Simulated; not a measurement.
# GeTbSr2O6, a composed functional: a self-consistent calculation at fixed positions

Program: an electronic-structure code (development build), plane waves with its own PAW datasets. The cell is a slab in vacuum. It was generated, and needn't be a real material.

## Input

Lengths are in Å, energies in eV and positions fractional. Keys for the starting density, mixing and convergence are left out.

```yaml
crystal:
  lattice:
    - [6.209049, 0.0, 0.0]
    - [2.635686, -4.836997, 0.0]
    - [0.0, 0.0, 14.772337]
  atoms:
    - { symbol: Ge, position: [0.161841, 0.207917, 0.201244] }
    - { symbol: Tb, position: [0.506611, 0.525201, 0.036787] }
    - { symbol: Sr, position: [0.505576, 0.524657, 0.296884] }
    - { symbol: Sr, position: [0.854891, 0.885129, 0.107542] }
    - { symbol: O, position: [0.014347, 0.527702, 0.277065] }
    - { symbol: O, position: [0.354916, 0.351068, 0.115351] }
    - { symbol: O, position: [0.431883, 0.848616, 0.116981] }
    - { symbol: O, position: [0.040392, 0.977061, 0.285674] }
    - { symbol: O, position: [0.521043, 0.03805, 0.281837] }
    - { symbol: O, position: [0.874303, 0.378885, 0.141676] }
kpoints:
  mp_grid: { grid: [4, 4, 1], shift: [0.5, 0.5, 0.0] }
magnetization:
  spin_polarized: false
scf:
  occupations: { method: methfessel_paxton, width: 0.1571 }
  lower_state_search: "off"
hamiltonian:
  pseudopotentials: { kind: paw }
  xc:
    exchange: { pbe: { weight: 1.0, kappa: 0.846, mu: 0.2723 } }
    correlation: pbe
basis:
  ecutwfc: 420
```

## Result

- Free energy: -24903.0982 eV per cell, -2490.3098 eV per atom (its zero depends on the PAW datasets)
- Energy extrapolated to zero smearing: -24903.0963 eV per cell
- Valence electrons: 89
- k-points at the start of the run: 8
- Spin: not polarised

Electrons near each atom are the smooth valence density's integral over a sphere (radii in Å: Ge 1.40, Tb 1.40, Sr 1.40, O 0.95). The spheres may overlap, only waves up to 11 Å⁻¹ are summed, and the values aren't ionic charges.

| Atom | Electrons |
|---|---|
| Ge 1 | 13.42 |
| Tb 2 | 17.33 |
| Sr 3 | 7.89 |
| Sr 4 | 7.94 |
| O 5 | 5.45 |
| O 6 | 5.64 |
| O 7 | 5.61 |
| O 8 | 5.38 |
| O 9 | 5.39 |
| O 10 | 5.65 |

Long-wave Fourier components of the smooth valence density, as its integral over the cell times exp(-iG·r), in electrons:

| h k l | d, Å | Re | Im |
|---|---|---|---|
| 0 0 1 | 14.772 | 35.8 | -62.8 |
| 0 0 2 | 7.386 | -16.6 | -29.2 |
| 1 0 0 | 5.452 | -11.4 | -7.44 |
| 1 0 1 | 5.115 | -20.9 | -1.29 |
| 1 0 -1 | 5.115 | -4.61 | 0.60 |
| 1 1 0 | 4.994 | 5.54 | -8.70 |
| 0 0 3 | 4.924 | 2.87 | -2.60 |
| 0 1 0 | 4.837 | -12.0 | -6.61 |
| 1 1 1 | 4.731 | 1.23 | 0.85 |
| 1 1 -1 | 4.731 | 15.7 | -8.57 |
| 0 1 1 | 4.597 | -20.2 | 1.11 |
| 0 1 -1 | 4.597 | -2.99 | -2.00 |
| 1 0 2 | 4.386 | -20.5 | 10.8 |
| 1 0 -2 | 4.386 | -15.5 | 6.51 |

This state isn't known to be the ground state.
